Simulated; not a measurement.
# Mg2Bi2Ca, r2SCANh: a self-consistent calculation at fixed positions

Program: an electronic-structure code (development build), plane waves with its own PAW datasets. The cell matches entry 7221203 of the Crystallography Open Database, at 0.977 times its volume per atom.

## Input

Lengths are in Å, energies in eV and positions fractional. Keys for the starting density, mixing and convergence are left out.

```yaml
crystal:
  lattice:
    - [2.346464, 4.064194, 0.0]
    - [-2.346464, 4.064194, 0.0]
    - [0.0, 0.0, 7.619805]
  atoms:
    - { symbol: Mg, position: [0.3333, 0.3334, 0.6299] }
    - { symbol: Mg, position: [0.6667, 0.6666, 0.3701] }
    - { symbol: Bi, position: [0.3333, 0.3334, 0.2422] }
    - { symbol: Bi, position: [0.6667, 0.6666, 0.7578] }
    - { symbol: Ca, position: [0.0, 0.0, 0.0] }
kpoints:
  mp_grid: { grid: [3, 3, 1], shift: [0, 0, 0] }
magnetization:
  spin_polarized: false
scf:
  occupations: { method: fermi_dirac }
hamiltonian:
  pseudopotentials: { kind: paw }
  xc: r2scanh
basis:
  ecutwfc: 500
```

## Result

The hybrid ran on the mesh above. Its free energy and density were then corrected to a 5×5×3 mesh, by adding the change that an r2SCAN run showed between the two meshes.

- Free energy: -30498.0174 eV per cell, -6099.6035 eV per atom (its zero depends on the PAW datasets)
- Valence electrons: 60
- k-points at the start of the run: 4
- Spin: not polarised

Electrons near each atom are the smooth valence density's integral over a sphere (radii in Å: Mg 1.40, Bi 1.40, Ca 1.40). The spheres may overlap, only waves up to 11 Å⁻¹ are summed, and the values aren't ionic charges.

| Atom | Electrons |
|---|---|
| Mg 1 | 8.87 |
| Mg 2 | 8.87 |
| Bi 3 | 13.12 |
| Bi 4 | 13.12 |
| Ca 5 | 8.34 |

Long-wave Fourier components of the smooth valence density, as its integral over the cell times exp(-iG·r), in electrons:

| h k l | d, Å | Re | Im |
|---|---|---|---|
| 0 0 1 | 7.620 | -2.54 | 0.00 |
| 0 1 0 | 4.064 | -11.6 | 0.00 |
| 1 0 0 | 4.064 | -11.5 | 0.00 |
| 1 1 0 | 4.064 | -11.5 | 0.00 |
| 0 0 2 | 3.810 | -14.2 | 0.00 |
| 0 1 1 | 3.586 | 4.23 | 0.00 |
| 0 1 -1 | 3.586 | 17.9 | 0.00 |
| 1 0 1 | 3.586 | 4.22 | 0.00 |
| 1 0 -1 | 3.586 | 17.9 | 0.00 |
| 1 1 1 | 3.586 | 17.9 | 0.00 |
| 1 1 -1 | 3.586 | 4.22 | 0.00 |
| 0 1 2 | 2.780 | -0.17 | 0.00 |
| 0 1 -2 | 2.780 | 25.8 | 0.00 |
| 1 0 2 | 2.780 | -0.19 | 0.00 |

This state isn't known to be the ground state.
